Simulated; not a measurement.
# CPOFH3, PBE: a self-consistent calculation at fixed positions

Program: an electronic-structure code (development build), plane waves with its own PAW datasets. The system is an isolated atom, molecule or cluster in a periodic box.

## Input

Lengths are in Å, energies in eV and positions fractional. Keys for the starting density, mixing and convergence are left out.

```yaml
crystal:
  lattice:
    - [9.820669, 0.0, 0.0]
    - [0.0, 11.767044, 0.0]
    - [0.0, 0.0, 11.0269]
  atoms:
    - { symbol: C, position: [0.430731877, 0.448804166, 0.498545118], spin: -1.0 }
    - { symbol: P, position: [0.570091468, 0.54404603, 0.474586377] }
    - { symbol: O, position: [0.5551782, 0.625151244, 0.59821199] }
    - { symbol: F, position: [0.43498031, 0.36478811, 0.423158894] }
    - { symbol: H, position: [0.429908532, 0.418353774, 0.595299172] }
    - { symbol: H, position: [0.506057176, 0.610513826, 0.391409699] }
    - { symbol: H, position: [0.447877737, 0.63521189, 0.608590301] }
kpoints:
  mp_grid: { grid: [1, 1, 1], shift: [0.0, 0.0, 0.0] }
magnetization:
  spin_polarized: true
scf:
  occupations: { method: fermi_dirac }
  lower_state_search: "off"
hamiltonian:
  pseudopotentials: { kind: paw }
  xc: pbe
basis:
  ecutwfc: 420
```

## Result

- Free energy: -2426.7713 eV per cell, -346.6816 eV per atom (its zero depends on the PAW datasets)
- Valence electrons: 25
- Spin: collinear
- Total spin moment of the cell: about -1.0 μB

Electrons near each atom are the smooth valence density's integral over a sphere (radii in Å: C 1.06, P 1.39, O 0.95, F 0.96, H 0.66). The spheres may overlap, only waves up to 11 Å⁻¹ are summed, and the values aren't ionic charges. The spin moments are the program's own, from other spheres that don't overlap.

| Atom | Electrons | Spin moment, μB |
|---|---|---|
| C 1 | 4.77 | -0.15 |
| P 2 | 5.78 | -0.01 |
| O 3 | 5.82 | 0.00 |
| F 4 | 6.89 | -0.08 |
| H 5 | 0.84 | -0.01 |
| H 6 | 0.80 | -0.03 |
| H 7 | 0.83 | 0.00 |

Long-wave Fourier components of the smooth valence density, as its integral over the cell times exp(-iG·r), in electrons:

| h k l | d, Å | Re | Im |
|---|---|---|---|
| 0 1 0 | 11.767 | -19.0 | -0.11 |
| 0 0 1 | 11.027 | -21.5 | -0.05 |
| 1 0 0 | 9.821 | -21.9 | -0.93 |
| 0 1 1 | 8.046 | 12.1 | 0.62 |
| 0 1 -1 | 8.046 | 20.9 | 0.54 |
| 1 1 0 | 7.540 | 12.1 | 0.54 |
| 1 -1 0 | 7.540 | 21.0 | 0.54 |
| 1 0 1 | 7.334 | 17.0 | 0.94 |
| 1 0 -1 | 7.334 | 20.6 | 1.02 |
| 1 1 1 | 6.224 | -5.50 | -0.83 |
| 1 1 -1 | 6.224 | -15.6 | -1.26 |
| 1 -1 1 | 6.224 | -21.0 | -0.30 |
| 1 -1 -1 | 6.224 | -15.3 | -0.02 |
| 0 2 0 | 5.883 | 5.63 | 0.05 |

This state isn't known to be the ground state.
